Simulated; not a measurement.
# Bi2As2O8, r2SCAN: a self-consistent calculation at fixed positions

Program: an electronic-structure code (development build), plane waves with its own PAW datasets. The cell is disordered. It was generated, and needn't be a real material.

## Input

Lengths are in Å, energies in eV and positions fractional. Keys for the starting density, mixing and convergence are left out.

```yaml
crystal:
  lattice:
    - [5.518754, -0.021428, 0.019364]
    - [0.632975, 4.999558, -0.801357]
    - [0.536497, -0.988032, 6.246157]
  atoms:
    - { symbol: Bi, position: [0.772654, 0.88378, 0.027258] }
    - { symbol: Bi, position: [0.40589, 0.457394, 0.840031] }
    - { symbol: As, position: [0.932862, 0.273737, 0.800572] }
    - { symbol: As, position: [0.577273, 0.816762, 0.586596] }
    - { symbol: O, position: [0.235061, 0.000147, 0.437474] }
    - { symbol: O, position: [0.962806, 0.513966, 0.531933] }
    - { symbol: O, position: [0.589867, 0.185325, 0.429302] }
    - { symbol: O, position: [0.141871, 0.81208, 0.700048] }
    - { symbol: O, position: [0.387899, 0.607239, 0.267453] }
    - { symbol: O, position: [0.9559, 0.789162, 0.364362] }
    - { symbol: O, position: [0.768803, 0.476515, 0.216819] }
    - { symbol: O, position: [0.326318, 0.013651, 0.94219] }
kpoints:
  mp_grid: { grid: [4, 4, 3], shift: [0.0, 0.0, 0.0] }
magnetization:
  spin_polarized: false
scf:
  occupations: { method: cold, width: 0.2642 }
  lower_state_search: "off"
hamiltonian:
  pseudopotentials: { kind: paw }
  xc: r2scan
basis:
  ecutwfc: 500
```

## Result

- Free energy: -39068.9964 eV per cell, -3255.7497 eV per atom (its zero depends on the PAW datasets)
- Energy extrapolated to zero smearing: -39069.0055 eV per cell
- Valence electrons: 108
- k-points at the start of the run: 26
- Spin: not polarised

Electrons near each atom are the smooth valence density's integral over a sphere (radii in Å: Bi 1.40, As 1.40, O 0.95). The spheres may overlap, only waves up to 11 Å⁻¹ are summed, and the values aren't ionic charges.

| Atom | Electrons |
|---|---|
| Bi 1 | 12.50 |
| Bi 2 | 12.58 |
| As 3 | 13.74 |
| As 4 | 13.53 |
| O 5 | 5.25 |
| O 6 | 5.29 |
| O 7 | 5.36 |
| O 8 | 5.38 |
| O 9 | 5.28 |
| O 10 | 5.30 |
| O 11 | 5.33 |
| O 12 | 5.44 |

Long-wave Fourier components of the smooth valence density, as its integral over the cell times exp(-iG·r), in electrons:

| h k l | d, Å | Re | Im |
|---|---|---|---|
| 0 0 1 | 6.009 | -3.74 | 16.2 |
| 1 0 0 | 5.432 | -3.87 | 9.30 |
| 0 1 0 | 4.815 | 2.00 | 10.9 |
| 0 1 -1 | 4.502 | -10.1 | -8.07 |
| 1 0 1 | 4.321 | 8.09 | 4.17 |
| 1 1 0 | 3.914 | -1.59 | -5.93 |
| 1 0 -1 | 3.790 | -3.91 | -0.02 |
| 1 1 -1 | 3.546 | -2.82 | 4.30 |
| 1 -1 1 | 3.391 | -2.27 | 4.32 |
| 1 -1 0 | 3.357 | -0.05 | 6.79 |
| 0 1 1 | 3.292 | 6.18 | -8.78 |
| 1 1 1 | 3.065 | 13.3 | 5.99 |
| 0 0 2 | 3.004 | 1.22 | 10.4 |
| 0 1 -2 | 3.002 | 2.48 | 12.5 |

This state isn't known to be the ground state.
